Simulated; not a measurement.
# Rb2Pt3S4, PBE: a self-consistent calculation at fixed positions

Program: an electronic-structure code (development build), plane waves with its own PAW datasets. The cell is strained, with displaced atoms. It was generated, and needn't be a real material.

## Input

Lengths are in Å, energies in eV and positions fractional. Keys for the starting density, mixing and convergence are left out.

```yaml
crystal:
  lattice:
    - [-2.979853, 5.132853, 0.015095]
    - [3.086533, 0.081407, 6.402905]
    - [3.271389, 5.304709, -0.022465]
  atoms:
    - { symbol: Rb, position: [0.350499, 0.695212, 0.634684] }
    - { symbol: Rb, position: [0.645804, 0.328124, 0.334318] }
    - { symbol: Pt, position: [0.005971, 0.994639, 0.982669] }
    - { symbol: S, position: [0.290737, 0.225978, 0.025322] }
    - { symbol: S, position: [0.973608, 0.255232, 0.677646] }
    - { symbol: S, position: [0.718195, 0.770538, 0.940693] }
    - { symbol: S, position: [0.065229, 0.76135, 0.288194] }
    - { symbol: Pt, position: [0.000344, 0.985766, 0.506859] }
    - { symbol: Pt, position: [0.504094, 0.004702, 0.994325] }
kpoints:
  mp_grid: { grid: [4, 3, 4], shift: [0.0, 0.0, 0.5] }
magnetization:
  spin_polarized: false
scf:
  occupations: { method: fermi_dirac }
  lower_state_search: "off"
hamiltonian:
  pseudopotentials: { kind: paw }
  xc: pbe
basis:
  ecutwfc: 420
```

## Result

- Free energy: -47717.5884 eV per cell, -5301.9543 eV per atom (its zero depends on the PAW datasets)
- Energy extrapolated to zero smearing: -47717.5868 eV per cell
- Valence electrons: 96
- k-points at the start of the run: 24
- Spin: not polarised

Electrons near each atom are the smooth valence density's integral over a sphere (radii in Å: Rb 1.40, Pt 1.40, S 1.32). The spheres may overlap, only waves up to 11 Å⁻¹ are summed, and the values aren't ionic charges.

| Atom | Electrons |
|---|---|
| Rb 1 | 7.48 |
| Rb 2 | 7.47 |
| Pt 3 | 17.31 |
| S 4 | 5.68 |
| S 5 | 5.44 |
| S 6 | 5.76 |
| S 7 | 5.57 |
| Pt 8 | 17.20 |
| Pt 9 | 17.39 |

Long-wave Fourier components of the smooth valence density, as its integral over the cell times exp(-iG·r), in electrons:

| h k l | d, Å | Re | Im |
|---|---|---|---|
| 0 1 0 | 6.421 | 43.6 | 1.90 |
| 1 0 1 | 5.213 | -11.7 | 2.80 |
| 0 0 1 | 5.070 | 12.7 | 2.66 |
| 0 1 1 | 5.030 | 15.4 | 1.67 |
| 1 0 0 | 4.861 | 13.3 | -1.28 |
| 1 -1 0 | 4.828 | 14.2 | -3.11 |
| 1 -1 1 | 4.049 | -17.9 | 1.10 |
| 1 1 1 | 4.045 | -18.8 | -0.09 |
| 0 1 -1 | 3.395 | 17.8 | -4.16 |
| 0 2 1 | 3.358 | 17.3 | -1.11 |
| 1 1 0 | 3.329 | 16.6 | 0.88 |
| 1 -2 0 | 3.297 | 17.6 | -2.34 |
| 0 2 0 | 3.211 | 17.0 | 3.59 |
| 1 -1 -1 | 3.122 | 8.11 | -3.02 |

This state isn't known to be the ground state.
